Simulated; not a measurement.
# SrAs4Rh6, r2SCAN: a self-consistent calculation at fixed positions

Program: an electronic-structure code (development build), plane waves with its own PAW datasets. The cell is a slab in vacuum. It was generated, and needn't be a real material.

## Input

Lengths are in Å, energies in eV and positions fractional. Keys for the starting density, mixing and convergence are left out.

```yaml
crystal:
  lattice:
    - [7.208059, 0.0, 0.0]
    - [-3.576061, -7.332539, 0.0]
    - [0.0, 0.0, 11.59083]
  atoms:
    - { symbol: Sr, position: [0.858982, 0.786599, 0.228105] }
    - { symbol: As, position: [0.192674, 0.779609, 0.066137] }
    - { symbol: As, position: [0.108502, 0.189767, 0.180876] }
    - { symbol: As, position: [0.607451, 0.790657, 0.00821] }
    - { symbol: Rh, position: [0.391311, 0.439809, 0.106389], spin: 1.0 }
    - { symbol: Rh, position: [0.346548, 0.72681, 0.214865], spin: -1.0 }
    - { symbol: Rh, position: [0.048411, 0.459931, 0.084102], spin: -1.0 }
    - { symbol: As, position: [0.670351, 0.300593, 0.047524] }
    - { symbol: Rh, position: [0.721604, 0.066842, 0.120005], spin: -1.0 }
    - { symbol: Rh, position: [0.70985, 0.36953, 0.272535], spin: -1.0 }
    - { symbol: Rh, position: [0.321088, 0.051876, 0.127449], spin: -1.0 }
kpoints:
  mp_grid: { grid: [3, 3, 1], shift: [0.0, 0.5, 0.0] }
magnetization:
  spin_polarized: true
scf:
  occupations: { method: fermi_dirac }
  lower_state_search: "off"
hamiltonian:
  pseudopotentials: { kind: paw }
  xc: r2scan
basis:
  ecutwfc: 500
```

## Result

- Free energy: -61499.4705 eV per cell, -5590.8610 eV per atom (its zero depends on the PAW datasets)
- Valence electrons: 172
- Spin: collinear
- Total spin moment of the cell: about -1.7 μB

Electrons near each atom are the smooth valence density's integral over a sphere (radii in Å: Sr 1.40, As 1.40, Rh 1.40). The spheres may overlap, only waves up to 11 Å⁻¹ are summed, and the values aren't ionic charges. The spin moments are the program's own, from other spheres that don't overlap.

| Atom | Electrons | Spin moment, μB |
|---|---|---|
| Sr 1 | 8.04 | 0.01 |
| As 2 | 14.79 | 0.00 |
| As 3 | 14.27 | 0.00 |
| As 4 | 13.87 | -0.01 |
| Rh 5 | 16.16 | -0.22 |
| Rh 6 | 16.22 | -0.17 |
| Rh 7 | 16.25 | -0.19 |
| As 8 | 14.21 | 0.01 |
| Rh 9 | 16.33 | -0.01 |
| Rh 10 | 15.86 | -0.94 |
| Rh 11 | 16.53 | 0.00 |

Long-wave Fourier components of the smooth valence density, as its integral over the cell times exp(-iG·r), in electrons:

| h k l | d, Å | Re | Im |
|---|---|---|---|
| 0 0 1 | 11.591 | 101 | -107 |
| 0 1 0 | 7.332 | -4.75 | -7.98 |
| 1 0 0 | 6.479 | -15.9 | -5.55 |
| 1 -1 0 | 6.459 | -24.5 | 6.29 |
| 0 1 1 | 6.197 | -9.61 | 0.64 |
| 0 1 -1 | 6.197 | 12.3 | -4.38 |
| 0 0 2 | 5.795 | 0.30 | -90.3 |
| 1 0 1 | 5.655 | -19.8 | -4.31 |
| 1 0 -1 | 5.655 | -3.30 | -13.8 |
| 1 -1 1 | 5.642 | -16.4 | 24.4 |
| 1 -1 -1 | 5.642 | -15.6 | -1.11 |
| 0 1 2 | 4.547 | -13.5 | -1.22 |
| 0 1 -2 | 4.547 | 11.3 | 12.8 |
| 1 0 2 | 4.319 | -32.1 | 5.71 |

This state isn't known to be the ground state.
